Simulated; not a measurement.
# Mn10C4, r2SCAN: a self-consistent calculation at fixed positions

Program: an electronic-structure code (development build), plane waves with its own PAW datasets. The cell matches entry 1559493 of the Crystallography Open Database, at 1.014 times its volume per atom.

## Input

Lengths are in Å, energies in eV and positions fractional. Keys for the starting density, mixing and convergence are left out.

```yaml
crystal:
  lattice:
    - [0.0, 4.608025, 0.0]
    - [5.863717, -2.304012, 0.0]
    - [0.687818, 0.0, -5.074534]
  atoms:
    - { symbol: Mn, position: [0.192, 0.198, 0.564] }
    - { symbol: Mn, position: [0.994, 0.802, 0.936] }
    - { symbol: Mn, position: [0.808, 0.802, 0.436] }
    - { symbol: Mn, position: [0.006, 0.198, 0.064] }
    - { symbol: Mn, position: [0.818, 0.444, 0.7] }
    - { symbol: Mn, position: [0.374, 0.556, 0.8] }
    - { symbol: Mn, position: [0.182, 0.556, 0.3] }
    - { symbol: Mn, position: [0.626, 0.444, 0.2] }
    - { symbol: Mn, position: [0.591, 0.0, 0.75] }
    - { symbol: Mn, position: [0.409, 0.0, 0.25] }
    - { symbol: C, position: [0.4163, 0.2246, 0.9257] }
    - { symbol: C, position: [0.1917, 0.7754, 0.5743] }
    - { symbol: C, position: [0.5837, 0.7754, 0.0743] }
    - { symbol: C, position: [0.8083, 0.2246, 0.4257] }
kpoints:
  mp_grid: { grid: [4, 3, 4], shift: [0.5, 0.0, 0.0] }
magnetization:
  spin_polarized: false
scf:
  occupations: { method: fermi_dirac }
  lower_state_search: "off"
hamiltonian:
  pseudopotentials: { kind: paw }
  xc: r2scan
basis:
  ecutwfc: 500
```

## Result

- Free energy: -40041.4045 eV per cell, -2860.1003 eV per atom (its zero depends on the PAW datasets)
- Energy extrapolated to zero smearing: -40041.1008 eV per cell
- Valence electrons: 166
- k-points at the start of the run: 24
- Spin: not polarised

Electrons near each atom are the smooth valence density's integral over a sphere (radii in Å: Mn 1.40, C 1.06). The spheres may overlap, only waves up to 11 Å⁻¹ are summed, and the values aren't ionic charges.

| Atom | Electrons |
|---|---|
| Mn 1 | 15.07 |
| Mn 2 | 15.07 |
| Mn 3 | 15.07 |
| Mn 4 | 15.07 |
| Mn 5 | 15.21 |
| Mn 6 | 15.21 |
| Mn 7 | 15.21 |
| Mn 8 | 15.21 |
| Mn 9 | 15.32 |
| Mn 10 | 15.32 |
| C 11 | 3.95 |
| C 12 | 3.95 |
| C 13 | 3.95 |
| C 14 | 3.95 |

Long-wave Fourier components of the smooth valence density, as its integral over the cell times exp(-iG·r), in electrons:

| h k l | d, Å | Re | Im |
|---|---|---|---|
| 0 1 0 | 5.811 | -4.20 | 0.00 |
| 1 -1 0 | 4.284 | 2.57 | 0.00 |
| 1 0 0 | 4.284 | 2.57 | 0.00 |
| 1 0 1 | 3.356 | -5.32 | 0.00 |
| 1 -1 -1 | 3.356 | 5.32 | 0.00 |
| 1 0 -1 | 3.196 | 5.08 | 0.00 |
| 1 -1 1 | 3.196 | -5.09 | 0.00 |
| 1 1 0 | 2.965 | -8.78 | 0.00 |
| 1 -2 0 | 2.965 | -8.78 | 0.00 |
| 0 2 0 | 2.905 | 10.7 | 0.00 |
| 1 1 1 | 2.683 | 14.5 | 0.00 |
| 1 -2 -1 | 2.683 | -14.5 | 0.00 |
| 0 0 2 | 2.537 | -18.3 | 0.00 |
| 1 -2 1 | 2.453 | -21.5 | 0.00 |

This state isn't known to be the ground state.
